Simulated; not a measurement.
# Pd2Pb4, r2SCAN with spin-orbit coupling: a self-consistent calculation at fixed positions

Program: an electronic-structure code (development build), plane waves with its own PAW datasets. The cell is a known structure type with other elements put in, then strained and with its atoms displaced. It was generated, and needn't be a real material.

## Input

Lengths are in Å, energies in eV and positions fractional. Keys for the starting density, mixing and convergence are left out.

```yaml
crystal:
  lattice:
    - [-3.34654, 3.348872, 2.930048]
    - [3.343314, -3.357082, 2.935752]
    - [3.364224, 3.374766, -2.939444]
  atoms:
    - { symbol: Pd, position: [0.297648, 0.309984, 0.049745] }
    - { symbol: Pd, position: [0.771344, 0.807601, 0.017113] }
    - { symbol: Pb, position: [0.717857, 0.158791, 0.848864] }
    - { symbol: Pb, position: [0.184877, 0.322779, 0.491777] }
    - { symbol: Pb, position: [0.32462, 0.814344, 0.153542] }
    - { symbol: Pb, position: [0.833822, 0.692166, 0.518409] }
kpoints:
  mp_grid: { grid: [4, 4, 4], shift: [0.5, 0.5, 0.5] }
magnetization:
  noncollinear: true
  spin_orbit: true
scf:
  occupations: { method: methfessel_paxton, width: 0.1085 }
hamiltonian:
  pseudopotentials: { kind: paw_fr }
  xc: r2scan
basis:
  ecutwfc: 500
```

## Result

- Free energy: -61506.7483 eV per cell, -10251.1247 eV per atom (its zero depends on the PAW datasets)
- Energy extrapolated to zero smearing: -61506.7477 eV per cell
- Valence electrons: 92
- k-points at the start of the run: 32
- Spin: spinor wavefunctions, with every site's spin moment under 0.01 μB

Electrons near each atom are the smooth valence density's integral over a sphere (radii in Å: Pd 1.40, Pb 1.40). The spheres may overlap, only waves up to 11 Å⁻¹ are summed, and the values aren't ionic charges.

| Atom | Electrons |
|---|---|
| Pd 1 | 17.48 |
| Pd 2 | 17.52 |
| Pb 3 | 12.22 |
| Pb 4 | 12.16 |
| Pb 5 | 12.16 |
| Pb 6 | 12.15 |

Long-wave Fourier components of the smooth valence density, as the integral over the cell of the density times exp(-iG·r), in electrons:

| h k l | d, Å | Re | Im |
|---|---|---|---|
| 0 0 1 | 4.761 | 20.3 | -5.64 |
| 1 -1 0 | 4.736 | 22.6 | 8.90 |
| 0 1 -1 | 4.426 | 3.24 | -1.44 |
| 1 0 -1 | 4.418 | 4.72 | -1.29 |
| 1 0 0 | 4.414 | 0.16 | 0.88 |
| 0 1 0 | 4.413 | 1.21 | 1.26 |
| 1 -1 1 | 3.362 | 4.12 | 1.59 |
| 1 -1 -1 | 3.354 | 4.77 | 10.4 |
| 1 1 -1 | 2.933 | 7.73 | 6.78 |
| 0 1 -2 | 2.683 | -16.0 | -1.18 |
| 1 0 -2 | 2.679 | 19.6 | -0.98 |
| 1 0 1 | 2.676 | -23.0 | 4.03 |
| 0 1 1 | 2.674 | 15.3 | 1.93 |
| 1 -2 1 | 2.672 | 20.3 | -0.06 |

This state isn't known to be the ground state.
